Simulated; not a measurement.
# Co2Cl4Ga4Ni2Y2, r2SCAN: a self-consistent calculation at fixed positions

Program: an electronic-structure code (development build), plane waves with its own PAW datasets. The cell is a stack of two films. It was generated, and needn't be a real material.

## Input

Lengths are in Å, energies in eV and positions fractional. Keys for the starting density, mixing and convergence are left out.

```yaml
crystal:
  lattice:
    - [6.345255, 0.002812, -0.011658]
    - [0.506272, -5.717536, 0.048499]
    - [-0.014282, -0.067145, 7.712729]
  atoms:
    - { symbol: Co, position: [0.795402, 0.594626, 0.149936] }
    - { symbol: Co, position: [0.224686, 0.665393, 0.316924] }
    - { symbol: Cl, position: [0.12482, 0.402308, 0.184877] }
    - { symbol: Cl, position: [0.630832, 0.455796, 0.380191] }
    - { symbol: Cl, position: [0.395349, 0.822008, 0.049532] }
    - { symbol: Cl, position: [0.900875, 0.871023, 0.272431] }
    - { symbol: Ga, position: [0.078439, 0.919988, 0.898477] }
    - { symbol: Ga, position: [0.575376, 0.104299, 0.57997] }
    - { symbol: Ga, position: [0.177229, 0.165988, 0.573473] }
    - { symbol: Ga, position: [0.690055, 0.921516, 0.932413] }
    - { symbol: Ni, position: [0.890813, 0.878545, 0.632636] }
    - { symbol: Ni, position: [0.375804, 0.181102, 0.831634] }
    - { symbol: "Y", position: [0.854091, 0.384188, 0.791102] }
    - { symbol: "Y", position: [0.376885, 0.66009, 0.705937] }
kpoints:
  mp_grid: { grid: [3, 3, 3], shift: [0.0, 0.0, 0.0] }
magnetization:
  spin_polarized: false
scf:
  occupations: { method: fermi_dirac }
  lower_state_search: "off"
hamiltonian:
  pseudopotentials: { kind: paw }
  xc: r2scan
basis:
  ecutwfc: 500
```

## Result

- Free energy: -49168.0923 eV per cell, -3512.0066 eV per atom (its zero depends on the PAW datasets)
- Energy extrapolated to zero smearing: -49167.9183 eV per cell
- Valence electrons: 172
- k-points at the start of the run: 14
- Spin: not polarised

Electrons near each atom are the smooth valence density's integral over a sphere (radii in Å: Co 1.39, Cl 1.28, Ga 1.40, Ni 1.38, Y 1.40). The spheres may overlap, only waves up to 11 Å⁻¹ are summed, and the values aren't ionic charges.

| Atom | Electrons |
|---|---|
| Co 1 | 16.99 |
| Co 2 | 16.71 |
| Cl 3 | 6.46 |
| Cl 4 | 6.26 |
| Cl 5 | 6.39 |
| Cl 6 | 6.42 |
| Ga 7 | 12.26 |
| Ga 8 | 12.17 |
| Ga 9 | 12.06 |
| Ga 10 | 12.34 |
| Ni 11 | 17.56 |
| Ni 12 | 17.71 |
| Y 13 | 8.82 |
| Y 14 | 8.86 |

Long-wave Fourier components of the smooth valence density, as its integral over the cell times exp(-iG·r), in electrons:

| h k l | d, Å | Re | Im |
|---|---|---|---|
| 0 0 1 | 7.712 | 1.86 | 23.6 |
| 1 0 0 | 6.321 | 8.24 | -0.52 |
| 0 1 0 | 5.717 | 18.8 | 18.3 |
| 1 0 -1 | 4.901 | -3.64 | 16.6 |
| 1 0 1 | 4.876 | 0.11 | -2.49 |
| 0 1 1 | 4.631 | 23.5 | 50.1 |
| 0 1 -1 | 4.555 | -26.4 | -31.9 |
| 1 1 0 | 4.438 | -12.1 | 18.3 |
| 1 -1 0 | 4.066 | 12.2 | -17.8 |
| 1 1 1 | 3.863 | -22.5 | -21.3 |
| 0 0 2 | 3.856 | -16.8 | -4.69 |
| 1 1 -1 | 3.830 | -6.13 | -8.14 |
| 1 -1 -1 | 3.620 | -7.04 | -22.9 |
| 1 -1 1 | 3.574 | 3.67 | 9.18 |

This state isn't known to be the ground state.
